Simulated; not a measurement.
# Na6Al2P4, r2SCAN: a self-consistent calculation at fixed positions

Program: an electronic-structure code (development build), plane waves with its own PAW datasets. The cell is disordered. It was generated, and needn't be a real material.

## Input

Lengths are in Å, energies in eV and positions fractional. Keys for the starting density, mixing and convergence are left out.

```yaml
crystal:
  lattice:
    - [6.359331, -0.220453, -0.750944]
    - [-1.069588, 7.29918, -0.97443]
    - [0.44451, -0.883357, 6.639181]
  atoms:
    - { symbol: Na, position: [0.093062, 0.483429, 0.143906] }
    - { symbol: Na, position: [0.573336, 0.472682, 0.326196] }
    - { symbol: Al, position: [0.38959, 0.708061, 0.929716] }
    - { symbol: Al, position: [0.54305, 0.215881, 0.754517] }
    - { symbol: P, position: [0.681633, 0.905108, 0.757603] }
    - { symbol: P, position: [0.722241, 0.559326, 0.948267] }
    - { symbol: P, position: [0.65975, 0.100547, 0.122248] }
    - { symbol: P, position: [0.847027, 0.260598, 0.491028] }
    - { symbol: Na, position: [0.997938, 0.664264, 0.65248] }
    - { symbol: Na, position: [0.212163, 0.06235, 0.997812] }
    - { symbol: Na, position: [0.905412, 0.877611, 0.298063] }
    - { symbol: Na, position: [0.410188, 0.879825, 0.389476] }
kpoints:
  mp_grid: { grid: [3, 3, 3], shift: [0.0, 0.0, 0.5] }
magnetization:
  spin_polarized: false
scf:
  occupations: { method: fermi_dirac }
  lower_state_search: "off"
hamiltonian:
  pseudopotentials: { kind: paw }
  xc: r2scan
basis:
  ecutwfc: 500
```

## Result

- Free energy: -13048.4122 eV per cell, -1087.3677 eV per atom (its zero depends on the PAW datasets)
- Energy extrapolated to zero smearing: -13048.3316 eV per cell
- Valence electrons: 80
- k-points at the start of the run: 14
- Spin: not polarised

Electrons near each atom are the smooth valence density's integral over a sphere (radii in Å: Na 1.40, Al 1.40, P 1.39). The spheres may overlap, only waves up to 11 Å⁻¹ are summed, and the values aren't ionic charges.

| Atom | Electrons |
|---|---|
| Na 1 | 8.25 |
| Na 2 | 8.27 |
| Al 3 | 1.85 |
| Al 4 | 1.82 |
| P 5 | 4.28 |
| P 6 | 4.33 |
| P 7 | 4.27 |
| P 8 | 4.18 |
| Na 9 | 8.32 |
| Na 10 | 8.25 |
| Na 11 | 8.29 |
| Na 12 | 8.31 |

Long-wave Fourier components of the smooth valence density, as the integral over the cell of the density times exp(-iG·r), in electrons:

| h k l | d, Å | Re | Im |
|---|---|---|---|
| 0 1 0 | 7.051 | 1.51 | 10.3 |
| 0 0 1 | 6.438 | 0.91 | -14.4 |
| 1 0 0 | 6.296 | 3.59 | 5.28 |
| 0 1 -1 | 5.597 | 2.92 | -8.16 |
| 1 -1 0 | 5.183 | -4.68 | -9.07 |
| 1 0 -1 | 4.728 | 3.14 | -11.2 |
| 1 1 0 | 4.325 | -4.44 | 0.48 |
| 1 -1 1 | 4.317 | 9.41 | -4.11 |
| 1 0 1 | 4.305 | 2.36 | -4.61 |
| 0 1 1 | 4.205 | -0.40 | -6.85 |
| 1 1 -1 | 4.060 | -5.56 | 3.39 |
| 1 -1 -1 | 3.806 | 0.91 | 3.37 |
| 0 2 -1 | 3.537 | -5.34 | 1.52 |
| 0 2 0 | 3.526 | 15.4 | 4.44 |

This state isn't known to be the ground state.
